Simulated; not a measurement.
# Cu8Ga8Se16, r2SCAN: a self-consistent calculation at fixed positions

Program: an electronic-structure code (development build), plane waves with its own PAW datasets. The cell is a slab in vacuum. It was generated, and needn't be a real material.

## Input

Lengths are in Å, energies in eV and positions fractional. Keys for the starting density, mixing and convergence are left out.

```yaml
crystal:
  lattice:
    - [5.463505, 0.0, 0.0]
    - [2.476814, -6.252776, 0.0]
    - [0.0, 0.0, 29.704777]
  atoms:
    - { symbol: Cu, position: [0.876132, 0.222497, 0.079521] }
    - { symbol: Cu, position: [0.632707, 0.593826, 0.244338] }
    - { symbol: Cu, position: [0.317067, 0.043954, 0.419731] }
    - { symbol: Cu, position: [0.017331, 0.554055, 0.569201] }
    - { symbol: Cu, position: [0.54767, 0.774613, 0.118778] }
    - { symbol: Cu, position: [0.265233, 0.195529, 0.292866] }
    - { symbol: Cu, position: [0.97592, 0.724054, 0.457856] }
    - { symbol: Cu, position: [0.715073, 0.15001, 0.625354] }
    - { symbol: Ga, position: [0.275813, 0.395507, 0.153223] }
    - { symbol: Ga, position: [0.946097, 0.8562, 0.324934] }
    - { symbol: Ga, position: [0.627934, 0.292429, 0.494782] }
    - { symbol: Ga, position: [0.4345, 0.68517, 0.667913] }
    - { symbol: Ga, position: [0.223095, 0.603507, 0.029551] }
    - { symbol: Ga, position: [0.972413, 0.002934, 0.213375] }
    - { symbol: Ga, position: [0.682453, 0.444812, 0.377456] }
    - { symbol: Ga, position: [0.376191, 0.911084, 0.538943] }
    - { symbol: Se, position: [0.117481, 0.139699, 0.137217] }
    - { symbol: Se, position: [0.857934, 0.571135, 0.313554] }
    - { symbol: Se, position: [0.638158, 0.9446, 0.469053] }
    - { symbol: Se, position: [0.302912, 0.440609, 0.651409] }
    - { symbol: Se, position: [0.485764, 0.47702, 0.08466] }
    - { symbol: Se, position: [0.179104, 0.962447, 0.263552] }
    - { symbol: Se, position: [0.861249, 0.395017, 0.442489] }
    - { symbol: Se, position: [0.661946, 0.795821, 0.597142] }
    - { symbol: Se, position: [0.820996, 0.869617, 0.061954] }
    - { symbol: Se, position: [0.496792, 0.309297, 0.220384] }
    - { symbol: Se, position: [0.220009, 0.739974, 0.390677] }
    - { symbol: Se, position: [0.926608, 0.183985, 0.55164] }
    - { symbol: Se, position: [0.173779, 0.230786, 0.014618] }
    - { symbol: Se, position: [0.830343, 0.688949, 0.181569] }
    - { symbol: Se, position: [0.579057, 0.139481, 0.355816] }
    - { symbol: Se, position: [0.348695, 0.59712, 0.521339] }
kpoints:
  mp_grid: { grid: [4, 3, 1], shift: [0.0, 0.5, 0.0] }
magnetization:
  spin_polarized: false
scf:
  occupations: { method: gaussian, width: 0.2506 }
  lower_state_search: "off"
hamiltonian:
  pseudopotentials: { kind: paw }
  xc: r2scan
basis:
  ecutwfc: 500
```

## Result

- Free energy: -171022.1082 eV per cell, -5344.4409 eV per atom (its zero depends on the PAW datasets)
- Energy extrapolated to zero smearing: -171021.9582 eV per cell
- Valence electrons: 512
- k-points at the start of the run: 7
- Spin: not polarised

Electrons near each atom are the smooth valence density's integral over a sphere (radii in Å: Cu 1.40, Ga 1.40, Se 1.40). The spheres may overlap, only waves up to 11 Å⁻¹ are summed, and the values aren't ionic charges.

| Atom | Electrons |
|---|---|
| Cu 1 | 18.99 |
| Cu 2 | 18.55 |
| Cu 3 | 18.60 |
| Cu 4 | 18.53 |
| Cu 5 | 18.48 |
| Cu 6 | 18.85 |
| Cu 7 | 19.13 |
| Cu 8 | 18.21 |
| Ga 9 | 12.24 |
| Ga 10 | 12.37 |
| Ga 11 | 12.58 |
| Ga 12 | 12.09 |
| Ga 13 | 12.11 |
| Ga 14 | 12.87 |
| Ga 15 | 12.35 |
| Ga 16 | 12.31 |
| Se 17 | 15.37 |
| Se 18 | 15.32 |
| Se 19 | 15.85 |
| Se 20 | 15.23 |
| Se 21 | 15.47 |
| Se 22 | 16.19 |
| Se 23 | 15.40 |
| Se 24 | 15.28 |
| Se 25 | 14.98 |
| Se 26 | 15.16 |
| Se 27 | 15.18 |
| Se 28 | 15.19 |
| Se 29 | 14.81 |
| Se 30 | 15.09 |
| Se 31 | 15.18 |
| Se 32 | 15.42 |

Long-wave Fourier components of the smooth valence density, as its integral over the cell times exp(-iG·r), in electrons:

| h k l | d, Å | Re | Im |
|---|---|---|---|
| 0 0 1 | 29.705 | -112 | -174 |
| 0 0 2 | 14.852 | 55.5 | -92.3 |
| 0 0 3 | 9.902 | -2.55 | -11.1 |
| 0 0 4 | 7.426 | -21.0 | -39.1 |
| 0 1 0 | 6.253 | -11.5 | 3.52 |
| 0 1 1 | 6.119 | -9.06 | -35.2 |
| 0 1 -1 | 6.119 | -0.45 | -9.14 |
| 0 0 5 | 5.941 | -3.99 | -53.2 |
| 0 1 2 | 5.763 | -2.47 | 26.9 |
| 0 1 -2 | 5.763 | 2.03 | -21.3 |
| 0 1 3 | 5.287 | -0.91 | -21.3 |
| 0 1 -3 | 5.287 | -4.65 | -11.7 |
| 1 0 0 | 5.080 | -3.77 | 11.7 |
| 1 0 1 | 5.007 | 16.4 | -32.4 |

This state isn't known to be the ground state.
